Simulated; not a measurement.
# Cu2Al2Br8, PBE: a self-consistent calculation at fixed positions

Program: an electronic-structure code (development build), plane waves with its own PAW datasets. The cell is strained, with displaced atoms. It was generated, and needn't be a real material.

## Input

Lengths are in Å, energies in eV and positions fractional. Keys for the starting density, mixing and convergence are left out.

```yaml
crystal:
  lattice:
    - [5.532496, 0.014437, -0.160398]
    - [0.014437, 5.723705, 0.09798]
    - [-0.296743, 0.181266, 10.566277]
  atoms:
    - { symbol: Cu, position: [0.480715, 0.5146, 0.499203] }
    - { symbol: Cu, position: [0.516768, 0.501154, 0.011982] }
    - { symbol: Al, position: [0.51218, 0.989385, 0.236258] }
    - { symbol: Al, position: [0.008875, 0.540971, 0.744834] }
    - { symbol: Br, position: [0.751745, 0.223689, 0.379241] }
    - { symbol: Br, position: [0.24789, 0.269957, 0.621802] }
    - { symbol: Br, position: [0.270159, 0.796387, 0.37341] }
    - { symbol: Br, position: [0.779132, 0.71949, 0.636449] }
    - { symbol: Br, position: [0.736214, 0.765724, 0.124776] }
    - { symbol: Br, position: [0.20916, 0.737915, 0.867277] }
    - { symbol: Br, position: [0.240132, 0.207162, 0.117506] }
    - { symbol: Br, position: [0.770098, 0.270574, 0.861701] }
kpoints:
  mp_grid: { grid: [3, 3, 2], shift: [0.5, 0.5, 0.0] }
magnetization:
  spin_polarized: false
scf:
  occupations: { method: fermi_dirac }
  lower_state_search: "off"
hamiltonian:
  pseudopotentials: { kind: paw }
  xc: pbe
basis:
  ecutwfc: 420
```

## Result

- Free energy: -36598.2473 eV per cell, -3049.8539 eV per atom (its zero depends on the PAW datasets)
- Energy extrapolated to zero smearing: -36598.2473 eV per cell
- Valence electrons: 100
- k-points at the start of the run: 10
- Spin: not polarised

Electrons near each atom are the smooth valence density's integral over a sphere (radii in Å: Cu 1.40, Al 1.40, Br 1.40). The spheres may overlap, only waves up to 11 Å⁻¹ are summed, and the values aren't ionic charges.

| Atom | Electrons |
|---|---|
| Cu 1 | 18.57 |
| Cu 2 | 18.44 |
| Al 3 | 2.63 |
| Al 4 | 3.30 |
| Br 5 | 6.11 |
| Br 6 | 6.15 |
| Br 7 | 6.21 |
| Br 8 | 6.40 |
| Br 9 | 6.27 |
| Br 10 | 6.31 |
| Br 11 | 6.18 |
| Br 12 | 6.15 |

Long-wave Fourier components of the smooth valence density, as the integral over the cell of the density times exp(-iG·r), in electrons:

| h k l | d, Å | Re | Im |
|---|---|---|---|
| 0 0 1 | 10.549 | -0.20 | -0.33 |
| 0 1 0 | 5.721 | -33.2 | 2.12 |
| 1 0 0 | 5.526 | -32.1 | -0.16 |
| 0 0 2 | 5.274 | 29.6 | -2.70 |
| 0 1 1 | 5.103 | 0.14 | -7.28 |
| 1 0 -1 | 5.014 | 0.94 | -3.21 |
| 0 1 -1 | 4.958 | 0.44 | 5.69 |
| 1 0 1 | 4.784 | 0.64 | 10.7 |
| 1 1 0 | 3.988 | 29.6 | -2.62 |
| 1 -1 0 | 3.962 | 29.4 | -0.05 |
| 0 1 2 | 3.946 | -31.3 | 3.07 |
| 1 0 -2 | 3.929 | -32.0 | -4.19 |
| 0 1 -2 | 3.813 | -31.3 | -2.81 |
| 1 -1 -1 | 3.790 | -0.60 | -3.42 |

This state isn't known to be the ground state.
